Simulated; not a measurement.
# Ru8Th4, PBE: a self-consistent calculation at fixed positions

Program: an electronic-structure code (development build), plane waves with its own PAW datasets. The cell is disordered. It was generated, and needn't be a real material.

## Input

Lengths are in Å, energies in eV and positions fractional. Keys for the starting density, mixing and convergence are left out.

```yaml
crystal:
  lattice:
    - [6.109886, 0.039517, 0.437444]
    - [1.602379, 6.845219, -0.221065]
    - [0.042812, -0.035218, 5.8727]
  atoms:
    - { symbol: Ru, position: [0.36162, 0.222333, 0.743846] }
    - { symbol: Ru, position: [0.205272, 0.872954, 0.821417] }
    - { symbol: Ru, position: [0.71989, 0.103522, 0.932477] }
    - { symbol: Ru, position: [0.037246, 0.603352, 0.546139] }
    - { symbol: Ru, position: [0.914287, 0.306497, 0.679329] }
    - { symbol: Ru, position: [0.051494, 0.276134, 0.071107] }
    - { symbol: Ru, position: [0.438016, 0.549304, 0.646561] }
    - { symbol: Ru, position: [0.69264, 0.340024, 0.330914] }
    - { symbol: Th, position: [0.592776, 0.870542, 0.466141] }
    - { symbol: Th, position: [0.78741, 0.652143, 0.982693] }
    - { symbol: Th, position: [0.073317, 0.969365, 0.376684] }
    - { symbol: Th, position: [0.313348, 0.55745, 0.124988] }
kpoints:
  mp_grid: { grid: [3, 3, 3], shift: [0.5, 0.0, 0.0] }
magnetization:
  spin_polarized: false
scf:
  occupations: { method: fermi_dirac }
  lower_state_search: "off"
hamiltonian:
  pseudopotentials: { kind: paw }
  xc: pbe
basis:
  ecutwfc: 420
```

## Result

- Free energy: -99960.2449 eV per cell, -8330.0204 eV per atom (its zero depends on the PAW datasets)
- Energy extrapolated to zero smearing: -99959.9631 eV per cell
- Valence electrons: 176
- k-points at the start of the run: 14
- Spin: not polarised

Electrons near each atom are the smooth valence density's integral over a sphere (radii in Å: Ru 1.40, Th 1.40). The spheres may overlap, only waves up to 11 Å⁻¹ are summed, and the values aren't ionic charges.

| Atom | Electrons |
|---|---|
| Ru 1 | 15.19 |
| Ru 2 | 15.17 |
| Ru 3 | 15.03 |
| Ru 4 | 15.35 |
| Ru 5 | 15.39 |
| Ru 6 | 15.40 |
| Ru 7 | 15.44 |
| Ru 8 | 15.26 |
| Th 9 | 8.77 |
| Th 10 | 8.79 |
| Th 11 | 8.85 |
| Th 12 | 8.88 |

Long-wave Fourier components of the smooth valence density, as its integral over the cell times exp(-iG·r), in electrons:

| h k l | d, Å | Re | Im |
|---|---|---|---|
| 0 1 0 | 6.832 | -14.8 | -19.6 |
| 1 0 0 | 5.936 | 12.4 | -1.78 |
| 0 0 1 | 5.846 | -3.66 | 28.4 |
| 1 1 0 | 5.115 | 18.3 | -4.94 |
| 0 1 -1 | 4.569 | 13.5 | -14.9 |
| 1 0 1 | 4.365 | 20.2 | -3.62 |
| 0 1 1 | 4.325 | 16.1 | -8.45 |
| 1 -1 0 | 4.036 | -15.4 | 4.80 |
| 1 0 -1 | 3.991 | -11.9 | 4.54 |
| 1 1 1 | 3.919 | -5.63 | -5.78 |
| 1 1 -1 | 3.784 | 0.01 | 1.00 |
| 1 -1 1 | 3.477 | 7.59 | 8.46 |
| 0 2 0 | 3.416 | -12.5 | -0.84 |
| 1 2 0 | 3.317 | -10.8 | 1.47 |

This state isn't known to be the ground state.
